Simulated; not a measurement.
# Se2O8K4, r2SCAN: a self-consistent calculation at fixed positions

Program: an electronic-structure code (development build), plane waves with its own PAW datasets. The cell is a known structure type with other elements put in, at an estimated volume. It was generated, and needn't be a real material.

## Input

Lengths are in Å, energies in eV and positions fractional. Keys for the starting density, mixing and convergence are left out.

```yaml
crystal:
  lattice:
    - [-3.360068, 0.0, 5.599011]
    - [3.360068, 0.0, 5.599011]
    - [3.360068, 6.936096, 0.0]
  atoms:
    - { symbol: Se, position: [0.125, 0.125, 0.25] }
    - { symbol: Se, position: [0.875, 0.875, 0.75] }
    - { symbol: O, position: [0.3036, 0.1386, 0.1018] }
    - { symbol: O, position: [0.1386, 0.3036, 0.3982] }
    - { symbol: O, position: [0.2596, 0.7982, 0.3982] }
    - { symbol: O, position: [0.7982, 0.2596, 0.1018] }
    - { symbol: O, position: [0.6964, 0.8614, 0.8982] }
    - { symbol: O, position: [0.8614, 0.6964, 0.6018] }
    - { symbol: O, position: [0.7404, 0.2018, 0.6018] }
    - { symbol: O, position: [0.2018, 0.7404, 0.8982] }
    - { symbol: K, position: [0.441, 0.441, 0.25] }
    - { symbol: K, position: [0.809, 0.809, 0.25] }
    - { symbol: K, position: [0.559, 0.559, 0.75] }
    - { symbol: K, position: [0.191, 0.191, 0.75] }
kpoints:
  mp_grid: { grid: [4, 4, 3], shift: [0.5, 0.5, 0.0] }
magnetization:
  spin_polarized: false
scf:
  occupations: { method: fermi_dirac }
  lower_state_search: "off"
hamiltonian:
  pseudopotentials: { kind: paw }
  xc: r2scan
basis:
  ecutwfc: 500
```

## Result

- Free energy: -21671.9976 eV per cell, -1547.9998 eV per atom (its zero depends on the PAW datasets)
- Energy extrapolated to zero smearing: -21671.9976 eV per cell
- Valence electrons: 116
- k-points at the start of the run: 16
- Spin: not polarised

Electrons near each atom are the smooth valence density's integral over a sphere (radii in Å: Se 1.40, O 0.95, K 1.40). The spheres may overlap, only waves up to 11 Å⁻¹ are summed, and the values aren't ionic charges.

| Atom | Electrons |
|---|---|
| Se 1 | 16.09 |
| Se 2 | 16.09 |
| O 3 | 5.59 |
| O 4 | 5.59 |
| O 5 | 5.59 |
| O 6 | 5.59 |
| O 7 | 5.59 |
| O 8 | 5.59 |
| O 9 | 5.59 |
| O 10 | 5.59 |
| K 11 | 7.87 |
| K 12 | 7.87 |
| K 13 | 7.87 |
| K 14 | 7.87 |

Long-wave Fourier components of the smooth valence density, as its integral over the cell times exp(-iG·r), in electrons:

| h k l | d, Å | Re | Im |
|---|---|---|---|
| 0 1 0 | 5.321 | 17.1 | 0.00 |
| 0 1 1 | 5.321 | -17.1 | 0.00 |
| 1 0 0 | 5.321 | 17.1 | 0.00 |
| 1 0 -1 | 5.321 | 17.1 | 0.00 |
| 1 1 1 | 4.357 | -16.5 | 0.00 |
| 1 1 -1 | 4.357 | 16.5 | 0.00 |
| 0 1 2 | 3.606 | -25.0 | 0.00 |
| 0 1 -1 | 3.606 | 25.0 | 0.00 |
| 1 0 1 | 3.606 | -25.0 | 0.00 |
| 1 0 -2 | 3.606 | -25.0 | 0.00 |
| 0 0 2 | 3.468 | -34.4 | 0.00 |
| 1 2 0 | 3.176 | -36.0 | 0.00 |
| 1 2 1 | 3.176 | -36.0 | 0.00 |
| 2 1 0 | 3.176 | -36.0 | 0.00 |

This state isn't known to be the ground state.
